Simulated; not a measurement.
# LaB2Co2, a composed functional: a self-consistent calculation at fixed positions

Program: an electronic-structure code (development build), plane waves with its own PAW datasets. The cell is a known structure type with other elements put in, then strained and with its atoms displaced. It was generated, and needn't be a real material.

## Input

Lengths are in Å, energies in eV and positions fractional. Keys for the starting density, mixing and convergence are left out.

```yaml
crystal:
  lattice:
    - [-0.051638, 3.69494, 0.004301]
    - [3.679704, -0.051638, -0.075918]
    - [1.909261, 1.816257, -4.535728]
  atoms:
    - { symbol: La, position: [0.000246, 0.984731, 0.026177] }
    - { symbol: B, position: [0.357687, 0.365652, 0.24342] }
    - { symbol: B, position: [0.621909, 0.638129, 0.770291] }
    - { symbol: Co, position: [0.7814, 0.258742, 0.509762] }
    - { symbol: Co, position: [0.241598, 0.769516, 0.474437] }
kpoints:
  mp_grid: { grid: [3, 3, 3], shift: [0, 0, 0] }
magnetization:
  spin_polarized: false
scf:
  occupations: { method: fermi_dirac }
hamiltonian:
  pseudopotentials: { kind: paw }
  xc:
    exchange: pbe
    correlation: pbe
    exx: { coeff: 0.323, omega: 0.222 }
basis:
  ecutwfc: 420
```

## Result

The hybrid ran on the mesh above. Its free energy and density were then corrected to a 5×5×4 mesh, by adding the change that a PBE run showed between the two meshes.

- Free energy: -16813.8331 eV per cell, -3362.7666 eV per atom (its zero depends on the PAW datasets)
- Valence electrons: 51
- k-points at the start of the run: 14
- Spin: not polarised

Electrons near each atom are the smooth valence density's integral over a sphere (radii in Å: La 1.40, B 1.15, Co 1.39). The spheres may overlap, only waves up to 11 Å⁻¹ are summed, and the values aren't ionic charges.

| Atom | Electrons |
|---|---|
| La 1 | 8.45 |
| B 2 | 2.87 |
| B 3 | 2.70 |
| Co 4 | 17.23 |
| Co 5 | 17.26 |

Long-wave Fourier components of the smooth valence density, as its integral over the cell times exp(-iG·r), in electrons:

| h k l | d, Å | Re | Im |
|---|---|---|---|
| 0 0 1 | 4.497 | -22.4 | -2.62 |
| 0 1 1 | 3.454 | 4.41 | -0.27 |
| 1 0 0 | 3.419 | 6.11 | -0.42 |
| 1 0 1 | 3.415 | -4.07 | -0.74 |
| 0 1 0 | 3.354 | 3.65 | 0.39 |
| 1 -1 0 | 2.643 | -18.1 | -0.52 |
| 1 1 1 | 2.570 | -17.6 | 2.36 |
| 0 1 2 | 2.372 | -0.93 | -0.65 |
| 1 0 -1 | 2.329 | 3.00 | 0.51 |
| 1 0 2 | 2.326 | 10.4 | -0.52 |
| 1 -1 -1 | 2.310 | 23.9 | -0.54 |
| 0 1 -1 | 2.277 | 0.02 | 0.99 |
| 1 1 2 | 2.259 | 22.5 | -1.74 |
| 0 0 2 | 2.248 | 20.9 | 1.52 |

This state isn't known to be the ground state.
